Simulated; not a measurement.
# Ta4Zr4Ge4, r2SCAN: a self-consistent calculation at fixed positions

Program: an electronic-structure code (development build), plane waves with its own PAW datasets. The cell is disordered. It was generated, and needn't be a real material.

## Input

Lengths are in Å, energies in eV and positions fractional. Keys for the starting density, mixing and convergence are left out.

```yaml
crystal:
  lattice:
    - [6.547786, -0.064857, 1.57201]
    - [0.19652, 5.438356, -0.312862]
    - [-0.283068, -0.736813, 6.187166]
  atoms:
    - { symbol: Ta, position: [0.68656, 0.721924, 0.644982] }
    - { symbol: Ta, position: [0.015313, 0.691033, 0.943826] }
    - { symbol: Ta, position: [0.095538, 0.661148, 0.457833] }
    - { symbol: Ta, position: [0.385709, 0.089103, 0.195589] }
    - { symbol: Zr, position: [0.632535, 0.6639, 0.199092] }
    - { symbol: Zr, position: [0.097571, 0.157391, 0.697056] }
    - { symbol: Zr, position: [0.827446, 0.23558, 0.415433] }
    - { symbol: Zr, position: [0.39394, 0.430677, 0.89866] }
    - { symbol: Ge, position: [0.483899, 0.07772, 0.561299] }
    - { symbol: Ge, position: [0.420598, 0.45688, 0.49108] }
    - { symbol: Ge, position: [0.791019, 0.214652, 0.015153] }
    - { symbol: Ge, position: [0.338571, 0.877737, 0.823147] }
kpoints:
  mp_grid: { grid: [3, 4, 3], shift: [0.5, 0.0, 0.0] }
magnetization:
  spin_polarized: false
scf:
  occupations: { method: gaussian, width: 0.0739 }
  lower_state_search: "off"
hamiltonian:
  pseudopotentials: { kind: paw }
  xc: r2scan
basis:
  ecutwfc: 500
```

## Result

- Free energy: -73762.3658 eV per cell, -6146.8638 eV per atom (its zero depends on the PAW datasets)
- Energy extrapolated to zero smearing: -73762.3517 eV per cell
- Valence electrons: 156
- k-points at the start of the run: 19
- Spin: not polarised

Electrons near each atom are the smooth valence density's integral over a sphere (radii in Å: Ta 1.40, Zr 1.40, Ge 1.40). The spheres may overlap, only waves up to 11 Å⁻¹ are summed, and the values aren't ionic charges.

| Atom | Electrons |
|---|---|
| Ta 1 | 11.49 |
| Ta 2 | 11.22 |
| Ta 3 | 11.14 |
| Ta 4 | 11.35 |
| Zr 5 | 10.38 |
| Zr 6 | 10.48 |
| Zr 7 | 10.24 |
| Zr 8 | 10.54 |
| Ge 9 | 14.09 |
| Ge 10 | 13.92 |
| Ge 11 | 13.22 |
| Ge 12 | 13.98 |

Long-wave Fourier components of the smooth valence density, as its integral over the cell times exp(-iG·r), in electrons:

| h k l | d, Å | Re | Im |
|---|---|---|---|
| 1 0 0 | 6.606 | -21.6 | -5.95 |
| 0 0 1 | 6.023 | -10.1 | 14.2 |
| 0 1 0 | 5.359 | 0.88 | -2.52 |
| 1 0 1 | 4.954 | 23.8 | 4.81 |
| 0 1 -1 | 4.424 | 11.3 | -4.05 |
| 1 1 0 | 4.261 | 1.41 | 0.14 |
| 1 0 -1 | 4.075 | -3.88 | 2.16 |
| 1 -1 0 | 4.070 | -8.80 | -8.51 |
| 1 -1 1 | 3.865 | -9.45 | 1.06 |
| 0 1 1 | 3.685 | -3.78 | 8.67 |
| 1 1 -1 | 3.511 | 3.82 | -5.14 |
| 1 1 1 | 3.447 | 13.5 | -8.19 |
| 2 0 0 | 3.303 | 7.32 | 17.7 |
| 2 0 1 | 3.166 | -14.5 | 12.0 |

This state isn't known to be the ground state.
